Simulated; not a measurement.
# Co3Ba3C6, a composed functional: a self-consistent calculation at fixed positions

Program: an electronic-structure code (development build), plane waves with its own PAW datasets. The cell is a known structure type with other elements put in, then strained and with its atoms displaced. It was generated, and needn't be a real material.

## Input

Lengths are in Å, energies in eV and positions fractional. Keys for the starting density, mixing and convergence are left out.

```yaml
crystal:
  lattice:
    - [5.856572, -0.002711, -0.000608]
    - [-2.930634, 5.090787, -0.003204]
    - [-0.000699, -0.004661, 6.786373]
  atoms:
    - { symbol: Co, position: [0.500541, 0.993954, 0.33712] }
    - { symbol: Co, position: [0.017063, 0.509887, 0.665401] }
    - { symbol: Co, position: [0.505864, 0.509765, 0.001492] }
    - { symbol: Ba, position: [0.64466, 0.003353, 0.84231] }
    - { symbol: Ba, position: [0.994164, 0.650646, 0.16507] }
    - { symbol: Ba, position: [0.342121, 0.347442, 0.505787] }
    - { symbol: C, position: [0.410565, 0.190955, 0.151803] }
    - { symbol: C, position: [0.80801, 0.220687, 0.477412] }
    - { symbol: C, position: [0.779412, 0.589087, 0.811778] }
    - { symbol: C, position: [0.19524, 0.419447, 0.854446] }
    - { symbol: C, position: [0.214601, 0.812171, 0.522349] }
    - { symbol: C, position: [0.590341, 0.780047, 0.177562] }
kpoints:
  mp_grid: { grid: [4, 4, 3], shift: [0.0, 0.0, 0.0] }
magnetization:
  spin_polarized: false
scf:
  occupations: { method: tetrahedron }
  lower_state_search: "off"
hamiltonian:
  pseudopotentials: { kind: paw }
  xc: { exchange: r2scan, correlation: pbe }
basis:
  ecutwfc: 500
```

## Result

- Free energy: -34784.2476 eV per cell, -2898.6873 eV per atom (its zero depends on the PAW datasets)
- Valence electrons: 105
- k-points at the start of the run: 26
- Spin: not polarised

Electrons near each atom are the smooth valence density's integral over a sphere (radii in Å: Co 1.39, Ba 1.40, C 1.06). The spheres may overlap, only waves up to 11 Å⁻¹ are summed, and the values aren't ionic charges.

| Atom | Electrons |
|---|---|
| Co 1 | 17.60 |
| Co 2 | 17.67 |
| Co 3 | 17.72 |
| Ba 4 | 7.51 |
| Ba 5 | 7.52 |
| Ba 6 | 7.53 |
| C 7 | 3.55 |
| C 8 | 3.58 |
| C 9 | 3.57 |
| C 10 | 3.64 |
| C 11 | 3.65 |
| C 12 | 3.69 |

Long-wave Fourier components of the smooth valence density, as its integral over the cell times exp(-iG·r), in electrons:

| h k l | d, Å | Re | Im |
|---|---|---|---|
| 0 0 1 | 6.786 | 0.11 | 0.08 |
| 0 1 0 | 5.089 | -18.1 | 2.39 |
| 1 -1 0 | 5.078 | -18.3 | 1.37 |
| 1 0 0 | 5.074 | -18.2 | -1.07 |
| 0 1 -1 | 4.074 | -16.3 | 29.3 |
| 0 1 1 | 4.069 | -10.5 | -16.8 |
| 1 -1 1 | 4.067 | 20.2 | -0.39 |
| 1 0 -1 | 4.066 | -12.3 | -15.2 |
| 1 -1 -1 | 4.065 | 33.3 | 0.35 |
| 1 0 1 | 4.062 | -15.1 | 30.2 |
| 0 0 2 | 3.393 | 1.24 | -0.37 |
| 1 -2 0 | 2.937 | -19.8 | 6.59 |
| 1 1 0 | 2.935 | -19.6 | 7.51 |
| 2 -1 0 | 2.928 | -18.8 | -5.99 |

This state isn't known to be the ground state.
